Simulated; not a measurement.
# Cr2F11Ba2Tl, PBE: a self-consistent calculation at fixed positions

Program: an electronic-structure code (development build), plane waves with its own PAW datasets. The cell is a known structure type with other elements put in, then strained and with its atoms displaced. It was generated, and needn't be a real material.

## Input

Lengths are in Å, energies in eV and positions fractional. Keys for the starting density, mixing and convergence are left out.

```yaml
crystal:
  lattice:
    - [0.073564, 6.140672, -0.128579]
    - [5.87236, 0.073564, 0.062122]
    - [2.895515, 3.267417, -7.213148]
  atoms:
    - { symbol: Cr, position: [0.623312, 0.634599, 0.751139] }
    - { symbol: Cr, position: [0.37734, 0.36959, 0.248734] }
    - { symbol: F, position: [0.594292, 0.606253, 0.261933] }
    - { symbol: F, position: [0.592877, 0.155787, 0.275023] }
    - { symbol: F, position: [0.147351, 0.12199, 0.270153] }
    - { symbol: F, position: [0.130884, 0.596464, 0.290002] }
    - { symbol: F, position: [0.421988, 0.837766, 0.744597] }
    - { symbol: F, position: [0.431698, 0.389193, 0.727459] }
    - { symbol: F, position: [0.859027, 0.409214, 0.742016] }
    - { symbol: F, position: [0.851621, 0.860025, 0.721952] }
    - { symbol: F, position: [0.26758, 0.250919, 0.477111] }
    - { symbol: F, position: [0.768066, 0.738754, 0.499081] }
    - { symbol: F, position: [0.464957, 0.500577, 0.004904] }
    - { symbol: Ba, position: [0.735451, 0.234333, 0.500371] }
    - { symbol: Ba, position: [0.253314, 0.758472, 0.495451] }
    - { symbol: Tl, position: [0.026252, 0.985509, 0.997654] }
kpoints:
  mp_grid: { grid: [3, 4, 3], shift: [0.5, 0.0, 0.5] }
magnetization:
  spin_polarized: false
scf:
  occupations: { method: fermi_dirac }
  lower_state_search: "off"
hamiltonian:
  pseudopotentials: { kind: paw }
  xc: pbe
basis:
  ecutwfc: 420
```

## Result

- Free energy: -39003.5522 eV per cell, -2437.7220 eV per atom (its zero depends on the PAW datasets)
- Energy extrapolated to zero smearing: -39003.3021 eV per cell
- Valence electrons: 138
- k-points at the start of the run: 19
- Spin: not polarised

Electrons near each atom are the smooth valence density's integral over a sphere (radii in Å: Cr 1.40, F 0.96, Ba 1.40, Tl 1.40). The spheres may overlap, only waves up to 11 Å⁻¹ are summed, and the values aren't ionic charges.

| Atom | Electrons |
|---|---|
| Cr 1 | 15.43 |
| Cr 2 | 15.48 |
| F 3 | 6.71 |
| F 4 | 6.77 |
| F 5 | 6.72 |
| F 6 | 6.71 |
| F 7 | 6.82 |
| F 8 | 6.72 |
| F 9 | 6.71 |
| F 10 | 6.76 |
| F 11 | 6.86 |
| F 12 | 6.76 |
| F 13 | 6.81 |
| Ba 14 | 7.39 |
| Ba 15 | 7.38 |
| Tl 16 | 11.06 |

Long-wave Fourier components of the smooth valence density, as its integral over the cell times exp(-iG·r), in electrons:

| h k l | d, Å | Re | Im |
|---|---|---|---|
| 0 0 1 | 7.174 | -17.9 | -1.13 |
| 1 0 1 | 5.732 | -20.9 | -3.50 |
| 1 0 0 | 5.554 | -20.3 | -1.27 |
| 0 1 0 | 5.476 | -17.0 | 1.87 |
| 0 1 1 | 5.391 | -19.5 | 0.38 |
| 1 1 1 | 4.296 | 39.8 | -3.37 |
| 1 -1 0 | 4.189 | 39.5 | -4.31 |
| 1 0 2 | 3.854 | 28.0 | -3.08 |
| 0 1 -1 | 3.749 | 23.3 | 0.90 |
| 1 1 2 | 3.709 | 12.6 | 1.77 |
| 1 0 -1 | 3.694 | 24.6 | -1.88 |
| 1 -1 1 | 3.691 | 8.72 | 0.55 |
| 0 1 2 | 3.668 | 22.9 | 0.41 |
| 1 1 0 | 3.662 | 11.0 | 1.73 |

This state isn't known to be the ground state.
